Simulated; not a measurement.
# Cs2Cd2Br6, a composed functional: a self-consistent calculation at fixed positions

Program: an electronic-structure code (development build), plane waves with its own PAW datasets. The cell is strained, with displaced atoms. It was generated, and needn't be a real material.

## Input

Lengths are in Å, energies in eV and positions fractional. Keys for the starting density, mixing and convergence are left out.

```yaml
crystal:
  lattice:
    - [3.94861, 6.391065, -0.203331]
    - [-3.673269, 6.232097, -0.197263]
    - [-0.005294, -0.201772, 6.509799]
  atoms:
    - { symbol: Cs, position: [0.324484, 0.341308, 0.633123] }
    - { symbol: Cs, position: [0.640086, 0.67603, 0.098396] }
    - { symbol: Cd, position: [0.020342, 0.97903, 0.386687] }
    - { symbol: Cd, position: [0.989938, 0.01582, 0.842492] }
    - { symbol: Br, position: [0.319111, 0.840067, 0.638708] }
    - { symbol: Br, position: [0.17716, 0.16761, 0.109868] }
    - { symbol: Br, position: [0.804115, 0.322018, 0.625417] }
    - { symbol: Br, position: [0.64515, 0.16865, 0.135105] }
    - { symbol: Br, position: [0.842691, 0.850336, 0.671579] }
    - { symbol: Br, position: [0.144236, 0.671564, 0.088235] }
kpoints:
  mp_grid: { grid: [3, 3, 3], shift: [0.0, 0.0, 0.0] }
magnetization:
  spin_polarized: false
scf:
  occupations: { method: gaussian, width: 0.0157 }
  lower_state_search: "off"
hamiltonian:
  pseudopotentials: { kind: paw }
  xc: { exchange: rpbe, correlation: pbe }
basis:
  ecutwfc: 420
```

## Result

- Free energy: -44632.5020 eV per cell, -4463.2502 eV per atom (its zero depends on the PAW datasets)
- Energy extrapolated to zero smearing: -44632.5020 eV per cell
- Valence electrons: 100
- k-points at the start of the run: 14
- Spin: not polarised

Electrons near each atom are the smooth valence density's integral over a sphere (radii in Å: Cs 1.40, Cd 1.40, Br 1.40). The spheres may overlap, only waves up to 11 Å⁻¹ are summed, and the values aren't ionic charges.

| Atom | Electrons |
|---|---|
| Cs 1 | 6.71 |
| Cs 2 | 6.71 |
| Cd 3 | 18.67 |
| Cd 4 | 19.11 |
| Br 5 | 6.22 |
| Br 6 | 6.13 |
| Br 7 | 6.22 |
| Br 8 | 6.11 |
| Br 9 | 6.41 |
| Br 10 | 6.15 |

Long-wave Fourier components of the smooth valence density, as its integral over the cell times exp(-iG·r), in electrons:

| h k l | d, Å | Re | Im |
|---|---|---|---|
| 1 0 0 | 6.644 | 33.9 | -2.10 |
| 0 0 1 | 6.500 | 0.06 | 6.89 |
| 0 1 0 | 6.398 | 36.0 | 0.23 |
| 1 1 0 | 6.298 | 36.2 | 1.44 |
| 1 0 -1 | 4.724 | -1.78 | -2.20 |
| 1 1 -1 | 4.672 | -4.85 | -5.42 |
| 0 1 -1 | 4.635 | -5.20 | -2.58 |
| 1 0 1 | 4.572 | -5.00 | 6.90 |
| 0 1 1 | 4.488 | -1.64 | 3.67 |
| 1 1 1 | 4.388 | -6.65 | 3.48 |
| 1 -1 0 | 3.808 | 30.4 | -2.39 |
| 2 1 0 | 3.745 | 30.3 | 2.48 |
| 1 2 0 | 3.613 | 30.4 | 0.27 |
| 2 1 -1 | 3.326 | -0.57 | -1.34 |

This state isn't known to be the ground state.
